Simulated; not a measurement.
# PbGeS4Li2, PBE0: a self-consistent calculation at fixed positions

Program: an electronic-structure code (development build), plane waves with its own PAW datasets. The cell matches entry 4002652 of the Crystallography Open Database, at 0.987 times its volume per atom.

## Input

Lengths are in Å, energies in eV and positions fractional. Keys for the starting density, mixing and convergence are left out.

```yaml
crystal:
  lattice:
    - [-3.246942, 3.246942, 3.863186]
    - [3.246942, -3.246942, 3.863186]
    - [3.246942, 3.246942, -3.863186]
  atoms:
    - { symbol: Pb, position: [0.0, 0.0, 0.0] }
    - { symbol: Ge, position: [0.5, 0.5, 0.0] }
    - { symbol: S, position: [0.4654, 0.4654, 0.606] }
    - { symbol: S, position: [0.5346, 0.1406, 0.0] }
    - { symbol: S, position: [0.8594, 0.8594, 0.394] }
    - { symbol: S, position: [0.1406, 0.5346, 0.0] }
    - { symbol: Li, position: [0.75, 0.25, 0.5] }
    - { symbol: Li, position: [0.25, 0.75, 0.5] }
kpoints:
  mp_grid: { grid: [2, 2, 3], shift: [0, 0, 0] }
magnetization:
  spin_polarized: false
scf:
  occupations: { method: gaussian, width: 0.0124 }
hamiltonian:
  pseudopotentials: { kind: paw }
  xc: pbe0
basis:
  ecutwfc: 420
```

## Result

The hybrid ran on the mesh above. Its free energy and density were then corrected to a 4×4×4 mesh, by adding the change that a PBE run showed between the two meshes.

- Free energy: -20230.4592 eV per cell, -2528.8074 eV per atom (its zero depends on the PAW datasets)
- Valence electrons: 58
- k-points at the start of the run: 6
- Spin: not polarised

Electrons near each atom are the smooth valence density's integral over a sphere (radii in Å: Pb 1.40, Ge 1.40, S 1.32, Li 1.40). The spheres may overlap, only waves up to 11 Å⁻¹ are summed, and the values aren't ionic charges.

| Atom | Electrons |
|---|---|
| Pb 1 | 11.75 |
| Ge 2 | 13.45 |
| S 3 | 5.42 |
| S 4 | 5.42 |
| S 5 | 5.42 |
| S 6 | 5.42 |
| Li 7 | 2.87 |
| Li 8 | 2.87 |

Long-wave Fourier components of the smooth valence density, as its integral over the cell times exp(-iG·r), in electrons:

| h k l | d, Å | Re | Im |
|---|---|---|---|
| 0 1 0 | 4.971 | -4.24 | 0.00 |
| 0 1 -1 | 4.971 | -4.24 | 0.00 |
| 1 0 0 | 4.971 | -4.24 | 0.00 |
| 1 0 -1 | 4.971 | -4.24 | 0.00 |
| 1 -1 0 | 4.592 | 19.0 | 0.00 |
| 0 0 1 | 4.592 | 19.0 | 0.00 |
| 1 1 -1 | 3.863 | 8.97 | 0.00 |
| 1 -1 -1 | 3.247 | 12.3 | 0.00 |
| 1 -1 1 | 3.247 | 12.3 | 0.00 |
| 0 2 -1 | 2.956 | 20.0 | -8.33 |
| 1 1 0 | 2.956 | 20.0 | 8.32 |
| 1 1 -2 | 2.956 | 20.0 | 8.32 |
| 2 0 -1 | 2.956 | 20.0 | -8.33 |
| 0 1 1 | 2.719 | -1.13 | -4.50 |

This state isn't known to be the ground state.
